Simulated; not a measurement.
# H8Cl2N2, a composed functional: a self-consistent calculation at fixed positions

Program: an electronic-structure code (development build), plane waves with its own PAW datasets. The cell is a known structure type with other elements put in, then strained and with its atoms displaced. It was generated, and needn't be a real material.

## Input

Lengths are in Å, energies in eV and positions fractional. Keys for the starting density, mixing and convergence are left out.

```yaml
crystal:
  lattice:
    - [2.700082, 4.312394, 0.087713]
    - [-2.139817, 3.988925, 0.074661]
    - [0.021064, 0.151289, 8.210933]
  atoms:
    - { symbol: H, position: [0.451041, 0.088722, 0.431756] }
    - { symbol: H, position: [0.906753, 0.550004, 0.931435] }
    - { symbol: H, position: [0.456373, 0.462828, 0.424866] }
    - { symbol: H, position: [0.53528, 0.915035, 0.928011] }
    - { symbol: H, position: [0.081668, 0.464936, 0.428567] }
    - { symbol: H, position: [0.543797, 0.543704, 0.924722] }
    - { symbol: H, position: [0.340399, 0.33195, 0.216493] }
    - { symbol: H, position: [0.665055, 0.666438, 0.71577] }
    - { symbol: Cl, position: [0.328683, 0.339404, 0.994125] }
    - { symbol: Cl, position: [0.672699, 0.668918, 0.500647] }
    - { symbol: "N", position: [0.333233, 0.335113, 0.381091] }
    - { symbol: "N", position: [0.657501, 0.675143, 0.873889] }
kpoints:
  mp_grid: { grid: [4, 5, 3], shift: [0.0, 0.0, 0.0] }
magnetization:
  spin_polarized: false
scf:
  occupations: { method: fermi_dirac }
  lower_state_search: "off"
hamiltonian:
  pseudopotentials: { kind: paw }
  xc: { exchange: r2scan, correlation: pbesol }
total_charge: -1
basis:
  ecutwfc: 500
```

## Result

- Free energy: -3074.2430 eV per cell, -256.1869 eV per atom (its zero depends on the PAW datasets)
- Energy extrapolated to zero smearing: -3074.2055 eV per cell
- Valence electrons: 33
- k-points at the start of the run: 31
- Spin: not polarised

Electrons near each atom are the smooth valence density's integral over a sphere (radii in Å: H 0.66, Cl 1.28, N 1.02). The spheres may overlap, only waves up to 11 Å⁻¹ are summed, and the values aren't ionic charges.

| Atom | Electrons |
|---|---|
| H 1 | 0.95 |
| H 2 | 0.69 |
| H 3 | 0.82 |
| H 4 | 0.94 |
| H 5 | 0.74 |
| H 6 | 0.88 |
| H 7 | 0.58 |
| H 8 | 0.62 |
| Cl 9 | 6.40 |
| Cl 10 | 6.41 |
| N 11 | 5.34 |
| N 12 | 5.37 |

Long-wave Fourier components of the smooth valence density, as its integral over the cell times exp(-iG·r), in electrons:

| h k l | d, Å | Re | Im |
|---|---|---|---|
| 0 0 1 | 8.206 | -0.15 | 0.41 |
| 1 0 0 | 4.417 | -11.5 | -0.11 |
| 1 1 0 | 4.121 | -11.3 | 0.14 |
| 0 0 2 | 4.103 | 11.3 | 11.2 |
| 0 1 0 | 3.930 | -10.8 | 0.31 |
| 1 0 1 | 3.925 | -6.50 | -2.65 |
| 1 0 -1 | 3.855 | 6.17 | -1.92 |
| 1 1 1 | 3.739 | 6.69 | 1.58 |
| 1 1 -1 | 3.628 | -6.02 | 1.86 |
| 0 1 1 | 3.568 | -6.22 | -1.63 |
| 0 1 -1 | 3.522 | 6.25 | -1.61 |
| 1 0 2 | 3.039 | -3.32 | -4.82 |
| 1 0 -2 | 2.975 | -3.96 | 4.24 |
| 1 1 2 | 2.964 | -4.23 | -3.83 |

This state isn't known to be the ground state.
